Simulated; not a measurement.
# Ba4OSb2As, r2SCAN: a self-consistent calculation at fixed positions

Program: an electronic-structure code (development build), plane waves with its own PAW datasets. The cell is a crystal's, with a point defect. It was generated, and needn't be a real material.

## Input

Lengths are in Å, energies in eV and positions fractional. Keys for the starting density, mixing and convergence are left out.

```yaml
crystal:
  lattice:
    - [-0.012645, 5.307333, -0.052676]
    - [5.332543, -0.012645, -0.011415]
    - [2.67997, 2.739733, -9.448721]
  atoms:
    - { symbol: Ba, position: [0.346369, 0.313147, 0.347284] }
    - { symbol: Ba, position: [0.646054, 0.674936, 0.648752] }
    - { symbol: O, position: [0.496406, 0.516899, 0.98678] }
    - { symbol: Sb, position: [0.117151, 0.119756, 0.729857] }
    - { symbol: Sb, position: [0.865206, 0.856854, 0.27962] }
    - { symbol: Ba, position: [0.483071, 0.02043, 0.003726] }
    - { symbol: Ba, position: [0.012281, 0.484806, 0.011134] }
    - { symbol: As, position: [0.844471, 0.247879, 0.564751] }
kpoints:
  mp_grid: { grid: [4, 4, 2], shift: [0.0, 0.5, 0.0] }
magnetization:
  spin_polarized: false
scf:
  occupations: { method: cold, width: 0.0422 }
  lower_state_search: "off"
hamiltonian:
  pseudopotentials: { kind: paw }
  xc: r2scan
basis:
  ecutwfc: 500
```

## Result

- Free energy: -42297.5072 eV per cell, -5287.1884 eV per atom (its zero depends on the PAW datasets)
- Energy extrapolated to zero smearing: -42297.5079 eV per cell
- Valence electrons: 91
- k-points at the start of the run: 16
- Spin: not polarised

Electrons near each atom are the smooth valence density's integral over a sphere (radii in Å: Ba 1.40, O 0.95, Sb 1.40, As 1.40). The spheres may overlap, only waves up to 11 Å⁻¹ are summed, and the values aren't ionic charges.

| Atom | Electrons |
|---|---|
| Ba 1 | 7.37 |
| Ba 2 | 7.45 |
| O 3 | 5.61 |
| Sb 4 | 13.21 |
| Sb 5 | 13.14 |
| Ba 6 | 7.39 |
| Ba 7 | 7.41 |
| As 8 | 14.28 |

Long-wave Fourier components of the smooth valence density, as its integral over the cell times exp(-iG·r), in electrons:

| h k l | d, Å | Re | Im |
|---|---|---|---|
| 0 0 1 | 9.415 | -4.48 | 5.30 |
| 0 1 1 | 5.136 | 8.18 | 11.2 |
| 1 0 1 | 5.134 | -6.00 | -9.09 |
| 0 1 0 | 5.125 | 5.75 | -12.7 |
| 1 0 0 | 5.081 | 11.3 | 10.4 |
| 0 0 2 | 4.708 | -0.25 | -8.18 |
| 1 0 2 | 4.092 | -3.08 | 0.16 |
| 0 1 2 | 4.073 | -22.9 | -9.07 |
| 0 1 -1 | 4.055 | -18.1 | 8.99 |
| 1 0 -1 | 4.013 | -14.9 | -13.4 |
| 1 -1 0 | 3.771 | 16.9 | 6.48 |
| 1 1 1 | 3.752 | 19.7 | 12.8 |
| 1 -1 1 | 3.514 | -7.88 | -8.09 |
| 1 1 2 | 3.506 | -12.9 | -10.6 |

This state isn't known to be the ground state.
